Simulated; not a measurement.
# Cu4La4Mg2, r2SCAN: a self-consistent calculation at fixed positions

Program: an electronic-structure code (development build), plane waves with its own PAW datasets. The cell is strained, with displaced atoms. It was generated, and needn't be a real material.

## Input

Lengths are in Å, energies in eV and positions fractional. Keys for the starting density, mixing and convergence are left out.

```yaml
crystal:
  lattice:
    - [7.822736, 0.00767, -0.196188]
    - [0.00767, 7.825356, 0.032896]
    - [-0.09816, 0.016459, 3.746143]
  atoms:
    - { symbol: Cu, position: [0.378238, 0.889022, 0.985278] }
    - { symbol: Cu, position: [0.120914, 0.381823, 0.980181] }
    - { symbol: Cu, position: [0.618953, 0.119509, 0.998773] }
    - { symbol: Cu, position: [0.883772, 0.624077, 0.99612] }
    - { symbol: La, position: [0.172665, 0.680613, 0.507718] }
    - { symbol: La, position: [0.321181, 0.16986, 0.500881] }
    - { symbol: La, position: [0.830142, 0.325325, 0.502873] }
    - { symbol: La, position: [0.67535, 0.831676, 0.523089] }
    - { symbol: Mg, position: [0.992067, 0.006057, 0.993501] }
    - { symbol: Mg, position: [0.50016, 0.493797, 0.001663] }
kpoints:
  mp_grid: { grid: [3, 3, 5], shift: [0.0, 0.5, 0.5] }
magnetization:
  spin_polarized: false
scf:
  occupations: { method: fermi_dirac, width: 0.0144 }
  lower_state_search: "off"
hamiltonian:
  pseudopotentials: { kind: paw }
  xc: r2scan
basis:
  ecutwfc: 500
```

## Result

- Free energy: -55437.8512 eV per cell, -5543.7851 eV per atom (its zero depends on the PAW datasets)
- Energy extrapolated to zero smearing: -55437.8485 eV per cell
- Valence electrons: 140
- k-points at the start of the run: 23
- Spin: not polarised

Electrons near each atom are the smooth valence density's integral over a sphere (radii in Å: Cu 1.40, La 1.40, Mg 1.40). The spheres may overlap, only waves up to 11 Å⁻¹ are summed, and the values aren't ionic charges.

| Atom | Electrons |
|---|---|
| Cu 1 | 18.64 |
| Cu 2 | 18.61 |
| Cu 3 | 18.62 |
| Cu 4 | 18.61 |
| La 5 | 8.26 |
| La 6 | 8.26 |
| La 7 | 8.26 |
| La 8 | 8.26 |
| Mg 9 | 8.97 |
| Mg 10 | 8.94 |

Long-wave Fourier components of the smooth valence density, as its integral over the cell times exp(-iG·r), in electrons:

| h k l | d, Å | Re | Im |
|---|---|---|---|
| 0 1 0 | 7.825 | 1.80 | -0.86 |
| 1 0 0 | 7.815 | 0.88 | -0.32 |
| 1 1 0 | 5.536 | -27.0 | 1.32 |
| 1 -1 0 | 5.523 | -26.3 | -0.85 |
| 0 2 0 | 3.913 | 8.15 | 0.06 |
| 2 0 0 | 3.907 | 6.92 | 0.69 |
| 0 0 1 | 3.742 | 57.2 | 5.43 |
| 1 2 0 | 3.502 | 25.4 | -2.30 |
| 2 1 0 | 3.499 | -28.5 | 1.19 |
| 1 -2 0 | 3.495 | -29.9 | -0.07 |
| 2 -1 0 | 3.493 | 26.4 | 1.84 |
| 1 0 -1 | 3.445 | -1.65 | -0.66 |
| 0 1 1 | 3.388 | -0.13 | -0.64 |
| 0 1 -1 | 3.365 | 0.88 | -0.84 |

This state isn't known to be the ground state.
